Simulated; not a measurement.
# Ti4Zr6Sn6, r2SCAN: a self-consistent calculation at fixed positions

Program: an electronic-structure code (development build), plane waves with its own PAW datasets. The cell is a known structure type with other elements put in, then strained and with its atoms displaced. It was generated, and needn't be a real material.

## Input

Lengths are in Å, energies in eV and positions fractional. Keys for the starting density, mixing and convergence are left out.

```yaml
crystal:
  lattice:
    - [8.306573, 0.024207, -0.042066]
    - [-4.132322, 7.330936, 0.081894]
    - [-0.029257, 0.048877, 5.68785]
  atoms:
    - { symbol: Ti, position: [0.330874, 0.675539, 0.000931] }
    - { symbol: Ti, position: [0.673982, 0.344653, 0.497743] }
    - { symbol: Ti, position: [0.663214, 0.32613, 0.986832] }
    - { symbol: Ti, position: [0.338711, 0.6727, 0.508957] }
    - { symbol: Zr, position: [0.240976, 0.001868, 0.242835] }
    - { symbol: Zr, position: [0.228002, 0.234303, 0.745169] }
    - { symbol: Zr, position: [0.004508, 0.24212, 0.252098] }
    - { symbol: Zr, position: [0.757964, 0.998335, 0.767861] }
    - { symbol: Zr, position: [0.761238, 0.767131, 0.257545] }
    - { symbol: Zr, position: [0.978058, 0.73876, 0.766131] }
    - { symbol: Sn, position: [0.59806, 0.000607, 0.25984] }
    - { symbol: Sn, position: [0.604372, 0.603618, 0.774815] }
    - { symbol: Sn, position: [0.999322, 0.602449, 0.236761] }
    - { symbol: Sn, position: [0.40126, 0.015477, 0.754942] }
    - { symbol: Sn, position: [0.386877, 0.391542, 0.252608] }
    - { symbol: Sn, position: [0.002508, 0.379624, 0.754494] }
kpoints:
  mp_grid: { grid: [3, 3, 3], shift: [0.5, 0.5, 0.0] }
magnetization:
  spin_polarized: false
scf:
  occupations: { method: fermi_dirac }
  lower_state_search: "off"
hamiltonian:
  pseudopotentials: { kind: paw }
  xc: r2scan
basis:
  ecutwfc: 500
```

## Result

- Free energy: -71428.0271 eV per cell, -4464.2517 eV per atom (its zero depends on the PAW datasets)
- Energy extrapolated to zero smearing: -71427.8088 eV per cell
- Valence electrons: 204
- k-points at the start of the run: 14
- Spin: not polarised

Electrons near each atom are the smooth valence density's integral over a sphere (radii in Å: Ti 1.40, Zr 1.40, Sn 1.40). The spheres may overlap, only waves up to 11 Å⁻¹ are summed, and the values aren't ionic charges.

| Atom | Electrons |
|---|---|
| Ti 1 | 10.77 |
| Ti 2 | 10.75 |
| Ti 3 | 10.80 |
| Ti 4 | 10.72 |
| Zr 5 | 9.90 |
| Zr 6 | 9.95 |
| Zr 7 | 9.93 |
| Zr 8 | 9.91 |
| Zr 9 | 9.89 |
| Zr 10 | 9.92 |
| Sn 11 | 12.53 |
| Sn 12 | 12.55 |
| Sn 13 | 12.53 |
| Sn 14 | 12.52 |
| Sn 15 | 12.51 |
| Sn 16 | 12.57 |

Long-wave Fourier components of the smooth valence density, as its integral over the cell times exp(-iG·r), in electrons:

| h k l | d, Å | Re | Im |
|---|---|---|---|
| 0 1 0 | 7.342 | -12.1 | -2.04 |
| 1 0 0 | 7.248 | -12.4 | 0.72 |
| 1 -1 0 | 7.212 | -12.3 | 0.81 |
| 0 0 1 | 5.687 | 4.20 | 1.05 |
| 0 1 1 | 4.533 | 1.39 | 0.79 |
| 1 -1 -1 | 4.503 | -0.36 | -2.12 |
| 1 0 -1 | 4.476 | 3.29 | 0.95 |
| 1 0 1 | 4.473 | -1.54 | 0.08 |
| 0 1 -1 | 4.460 | -1.69 | 2.85 |
| 1 -1 1 | 4.429 | -0.83 | -0.76 |
| 1 1 0 | 4.228 | -9.34 | -1.91 |
| 1 -2 0 | 4.206 | -5.88 | 1.00 |
| 2 -1 0 | 4.153 | -0.98 | 1.18 |
| 0 2 0 | 3.671 | -5.28 | -2.11 |

This state isn't known to be the ground state.
